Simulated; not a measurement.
# SmGdIr4, PBE: a self-consistent calculation at fixed positions

Program: an electronic-structure code (development build), plane waves with its own PAW datasets. The cell is a crystal's, with a point defect. It was generated, and needn't be a real material.

## Input

Lengths are in Å, energies in eV and positions fractional. Keys for the starting density, mixing and convergence are left out.

```yaml
crystal:
  lattice:
    - [-0.025951, 3.751886, 3.757727]
    - [3.71149, 0.022379, 3.709397]
    - [3.778569, 3.770635, -0.0447]
  atoms:
    - { symbol: Sm, position: [0.028246, 0.987065, 0.01071] }
    - { symbol: Gd, position: [0.239593, 0.235311, 0.271233] }
    - { symbol: Ir, position: [0.640947, 0.651143, 0.611698] }
    - { symbol: Ir, position: [0.155293, 0.608552, 0.633548] }
    - { symbol: Ir, position: [0.645091, 0.61469, 0.113329] }
    - { symbol: Ir, position: [0.593789, 0.148607, 0.635413] }
kpoints:
  mp_grid: { grid: [4, 4, 4], shift: [0.0, 0.0, 0.0] }
magnetization:
  spin_polarized: false
scf:
  occupations: { method: fermi_dirac }
  lower_state_search: "off"
hamiltonian:
  pseudopotentials: { kind: paw }
  xc: pbe
basis:
  ecutwfc: 420
```

## Result

- Free energy: -65310.5572 eV per cell, -10885.0929 eV per atom (its zero depends on the PAW datasets)
- Energy extrapolated to zero smearing: -65309.8373 eV per cell
- Valence electrons: 102
- k-points at the start of the run: 36
- Spin: not polarised

Electrons near each atom are the smooth valence density's integral over a sphere (radii in Å: Sm 1.40, Gd 1.40, Ir 1.40). The spheres may overlap, only waves up to 11 Å⁻¹ are summed, and the values aren't ionic charges.

| Atom | Electrons |
|---|---|
| Sm 1 | 13.88 |
| Gd 2 | 16.02 |
| Ir 3 | 16.19 |
| Ir 4 | 16.27 |
| Ir 5 | 16.15 |
| Ir 6 | 16.29 |

Long-wave Fourier components of the smooth valence density, as its integral over the cell times exp(-iG·r), in electrons:

| h k l | d, Å | Re | Im |
|---|---|---|---|
| 0 0 1 | 4.386 | -7.66 | 5.18 |
| 1 0 0 | 4.356 | -7.48 | 1.28 |
| 1 1 1 | 4.317 | -7.05 | -7.10 |
| 0 1 0 | 4.282 | -6.90 | 4.37 |
| 0 1 1 | 3.757 | -1.43 | 0.32 |
| 1 1 0 | 3.755 | -5.25 | -2.62 |
| 1 0 1 | 3.750 | 2.65 | -1.97 |
| 1 0 -1 | 2.689 | 16.6 | 4.70 |
| 1 1 2 | 2.669 | 16.5 | -5.08 |
| 2 1 1 | 2.655 | 17.0 | 4.15 |
| 0 1 -1 | 2.652 | 16.1 | 3.26 |
| 1 -1 0 | 2.640 | 17.1 | -3.69 |
| 1 2 1 | 2.624 | 17.1 | 5.17 |
| 0 1 2 | 2.287 | 15.3 | 20.1 |

This state isn't known to be the ground state.
